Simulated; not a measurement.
# Cu2Cl2S2, HSE06: a self-consistent calculation at fixed positions

Program: an electronic-structure code (development build), plane waves with its own PAW datasets. The cell is a known structure type with other elements put in, at an estimated volume. It was generated, and needn't be a real material.

## Input

Lengths are in Å, energies in eV and positions fractional. Keys for the starting density, mixing and convergence are left out.

```yaml
crystal:
  lattice:
    - [4.03610283, 0.0, 0.0]
    - [0.0, 3.5235816, 0.0]
    - [0.0, 0.0, 8.44591933]
  atoms:
    - { symbol: Cu, position: [0.0, 0.5, 0.1148], spin: 1.0 }
    - { symbol: Cu, position: [0.5, 0.0, 0.8852], spin: 1.0 }
    - { symbol: Cl, position: [0.0, 0.0, 0.3279], spin: 0.0 }
    - { symbol: Cl, position: [0.5, 0.5, 0.6721], spin: 0.0 }
    - { symbol: S, position: [0.0, 0.0, 0.9542], spin: 0.0 }
    - { symbol: S, position: [0.5, 0.5, 0.0458], spin: 0.0 }
kpoints:
  mp_grid: { grid: [5, 5, 2], shift: [0, 0, 0] }
magnetization:
  spin_polarized: true
scf:
  occupations: { method: cold, width: 0.0441 }
hamiltonian:
  pseudopotentials: { kind: paw }
  xc: hse06
basis:
  ecutwfc: 420
```

## Result

- Free energy: -17211.9517 eV per cell, -2868.6586 eV per atom (its zero depends on the PAW datasets)
- Energy extrapolated to zero smearing: -17211.9519 eV per cell
- Valence electrons: 64
- k-points at the start of the run: 18
- Spin: collinear
- Total spin moment of the cell: about 1.5 μB

Electrons near each atom are the smooth valence density's integral over a sphere (radii in Å: Cu 1.40, Cl 1.28, S 1.32). The spheres may overlap, only waves up to 11 Å⁻¹ are summed, and the values aren't ionic charges. The spin moments are the program's own, from other spheres that don't overlap.

| Atom | Electrons | Spin moment, μB |
|---|---|---|
| Cu 1 | 19.36 | 0.23 |
| Cu 2 | 19.36 | 0.23 |
| Cl 3 | 6.12 | 0.27 |
| Cl 4 | 6.12 | 0.27 |
| S 5 | 5.69 | 0.15 |
| S 6 | 5.69 | 0.15 |

Long-wave Fourier components of the smooth valence density, as its integral over the cell times exp(-iG·r), in electrons:

| h k l | d, Å | Re | Im |
|---|---|---|---|
| 0 0 1 | 8.446 | 31.4 | 0.00 |
| 0 0 2 | 4.223 | 5.16 | 0.00 |
| 1 0 1 | 3.642 | 0.00 | -26.4 |
| 1 0 -1 | 3.642 | 0.00 | 26.4 |
| 0 1 1 | 3.252 | 0.00 | 14.5 |
| 0 1 -1 | 3.252 | 0.00 | -14.5 |
| 1 0 2 | 2.918 | 0.00 | -20.4 |
| 1 0 -2 | 2.918 | 0.00 | 20.4 |
| 0 0 3 | 2.815 | -6.23 | 0.00 |
| 0 1 2 | 2.705 | 0.00 | 34.6 |
| 0 1 -2 | 2.705 | 0.00 | -34.6 |
| 1 1 0 | 2.654 | -17.6 | 0.00 |
| 1 -1 0 | 2.654 | -17.6 | 0.00 |
| 1 1 1 | 2.532 | -18.9 | 0.00 |

This state isn't known to be the ground state.
